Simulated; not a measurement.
# Be6Cs2S, PBE: a self-consistent calculation at fixed positions

Program: an electronic-structure code (development build), plane waves with its own PAW datasets. The cell is a known structure type with other elements put in, then strained and with its atoms displaced. It was generated, and needn't be a real material.

## Input

Lengths are in Å, energies in eV and positions fractional. Keys for the starting density, mixing and convergence are left out.

```yaml
crystal:
  lattice:
    - [-0.191876, 4.337901, 4.567035]
    - [4.313165, -0.125665, 4.500824]
    - [4.211707, 4.170231, -0.024206]
  atoms:
    - { symbol: Be, position: [0.753169, 0.256422, 0.241018] }
    - { symbol: Be, position: [0.222399, 0.778701, 0.277485] }
    - { symbol: Be, position: [0.249999, 0.741499, 0.748653] }
    - { symbol: Be, position: [0.761658, 0.250605, 0.74221] }
    - { symbol: Be, position: [0.261271, 0.262718, 0.763447] }
    - { symbol: Be, position: [0.748187, 0.730484, 0.253983] }
    - { symbol: Cs, position: [0.241652, 0.266788, 0.250124] }
    - { symbol: Cs, position: [0.78378, 0.751304, 0.725612] }
    - { symbol: S, position: [0.002184, 0.016515, 0.992966] }
kpoints:
  mp_grid: { grid: [4, 4, 4], shift: [0.0, 0.0, 0.5] }
magnetization:
  spin_polarized: false
scf:
  occupations: { method: fermi_dirac, width: 0.0263 }
  lower_state_search: "off"
hamiltonian:
  pseudopotentials: { kind: paw }
  xc: pbe
basis:
  ecutwfc: 420
```

## Result

- Free energy: -12786.2673 eV per cell, -1420.6964 eV per atom (its zero depends on the PAW datasets)
- Energy extrapolated to zero smearing: -12786.2599 eV per cell
- Valence electrons: 36
- k-points at the start of the run: 32
- Spin: not polarised

Electrons near each atom are the smooth valence density's integral over a sphere (radii in Å: Be 1.31, Cs 1.40, S 1.32). The spheres may overlap, only waves up to 11 Å⁻¹ are summed, and the values aren't ionic charges.

| Atom | Electrons |
|---|---|
| Be 1 | 1.55 |
| Be 2 | 1.52 |
| Be 3 | 1.45 |
| Be 4 | 1.55 |
| Be 5 | 1.45 |
| Be 6 | 1.38 |
| Cs 7 | 6.78 |
| Cs 8 | 6.78 |
| S 9 | 5.54 |

Long-wave Fourier components of the smooth valence density, as its integral over the cell times exp(-iG·r), in electrons:

| h k l | d, Å | Re | Im |
|---|---|---|---|
| 1 0 0 | 5.252 | 6.15 | -0.17 |
| 0 1 0 | 5.151 | 3.53 | -0.46 |
| 0 0 1 | 4.982 | 3.18 | 0.14 |
| 1 1 1 | 4.947 | 3.38 | -0.27 |
| 1 1 0 | 4.545 | -4.19 | 0.88 |
| 0 1 1 | 4.350 | -4.16 | -0.92 |
| 1 0 1 | 4.309 | -4.11 | 0.06 |
| 1 0 -1 | 3.174 | 8.00 | -0.97 |
| 1 -1 0 | 3.170 | 8.16 | -0.09 |
| 2 1 1 | 3.140 | 8.05 | -0.91 |
| 0 1 -1 | 3.114 | 7.97 | -1.32 |
| 1 2 1 | 3.112 | 8.00 | -1.45 |
| 1 1 2 | 2.963 | 7.47 | -0.03 |
| 2 1 0 | 2.756 | 1.50 | -0.06 |

This state isn't known to be the ground state.
